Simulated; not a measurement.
# Ba2Co2S4, r2SCAN +U: a self-consistent calculation at fixed positions

Program: an electronic-structure code (development build), plane waves with its own PAW datasets. The cell matches entry 2020225 of the Crystallography Open Database, at 0.975 times its volume per atom.

## Input

Lengths are in Å, energies in eV and positions fractional. Keys for the starting density, mixing and convergence are left out.

```yaml
crystal:
  lattice:
    - [4.53179998, 0.0, 0.0]
    - [0.0, 8.86229681, 0.0]
    - [-4.49744953, 0.0, 4.53528064]
  symmetry: { detect: false, time_reversal: true }
  atoms:
    - { symbol: Ba, position: [0.0, 0.1976, 0.25] }
    - { symbol: Ba, position: [0.0, 0.8024, 0.75] }
    - { symbol: Co, position: [0.0, 0.5938, 0.25], spin: 3.0 }
    - { symbol: Co, position: [0.0, 0.4062, 0.75], spin: -3.0 }
    - { symbol: S, position: [0.0, 0.849, 0.25] }
    - { symbol: S, position: [0.0, 0.151, 0.75] }
    - { symbol: S, position: [0.5, 0.5, 0.25] }
    - { symbol: S, position: [0.5, 0.5, 0.75] }
kpoints:
  mp_grid: { grid: [6, 2, 4], shift: [0.0, 0.5, 0.5] }
magnetization:
  spin_polarized: true
scf:
  occupations: { method: fermi_dirac, width: 0.1172 }
  lower_state_search: "off"
hamiltonian:
  pseudopotentials: { kind: paw }
  xc: r2scan
  hubbard:
    projectors: all-electron-ortho-atomic
    sites: [{ l: d, u_eff: 1.99, site: 2 }, { l: d, u_eff: 1.99, site: 3 }]
basis:
  ecutwfc: 500
```

## Result

- Free energy: -25825.2167 eV per cell, -3228.1521 eV per atom (its zero depends on the PAW datasets)
- Energy extrapolated to zero smearing: -25825.1998 eV per cell
- Valence electrons: 78
- k-points at the start of the run: 24
- Spin: collinear
- Total spin moment of the cell: about 0.0 μB

Electrons near each atom are the smooth valence density's integral over a sphere (radii in Å: Ba 1.40, Co 1.39, S 1.32). The spheres may overlap, only waves up to 11 Å⁻¹ are summed, and the values aren't ionic charges. The spin moments are the program's own, from other spheres that don't overlap.

| Atom | Electrons | Spin moment, μB |
|---|---|---|
| Ba 1 | 7.36 | 0.01 |
| Ba 2 | 7.35 | -0.01 |
| Co 3 | 16.47 | 2.43 |
| Co 4 | 16.47 | -2.43 |
| S 5 | 5.42 | 0.04 |
| S 6 | 5.42 | -0.04 |
| S 7 | 5.53 | 0.00 |
| S 8 | 5.53 | 0.00 |

Long-wave Fourier components of the smooth valence density, as the integral over the cell of the density times exp(-iG·r), in electrons:

| h k l | d, Å | Re | Im |
|---|---|---|---|
| 0 1 0 | 8.862 | -26.0 | 0.00 |
| 0 2 0 | 4.431 | 7.60 | 0.00 |
| 0 1 1 | 4.037 | 12.2 | 0.00 |
| 0 1 -1 | 4.037 | -12.2 | 0.00 |
| 1 1 -1 | 4.035 | -12.2 | 0.00 |
| 1 -1 -1 | 4.035 | 12.2 | 0.00 |
| 1 0 0 | 3.218 | 33.5 | 0.00 |
| 1 0 -2 | 3.194 | -33.3 | 0.00 |
| 0 2 1 | 3.170 | -22.7 | 0.00 |
| 0 2 -1 | 3.170 | 22.7 | 0.00 |
| 1 2 -1 | 3.168 | 22.7 | 0.00 |
| 1 -2 -1 | 3.168 | -22.7 | 0.00 |
| 1 1 0 | 3.025 | -9.91 | -0.02 |
| 1 -1 0 | 3.025 | -9.91 | 0.02 |

This state isn't known to be the ground state.
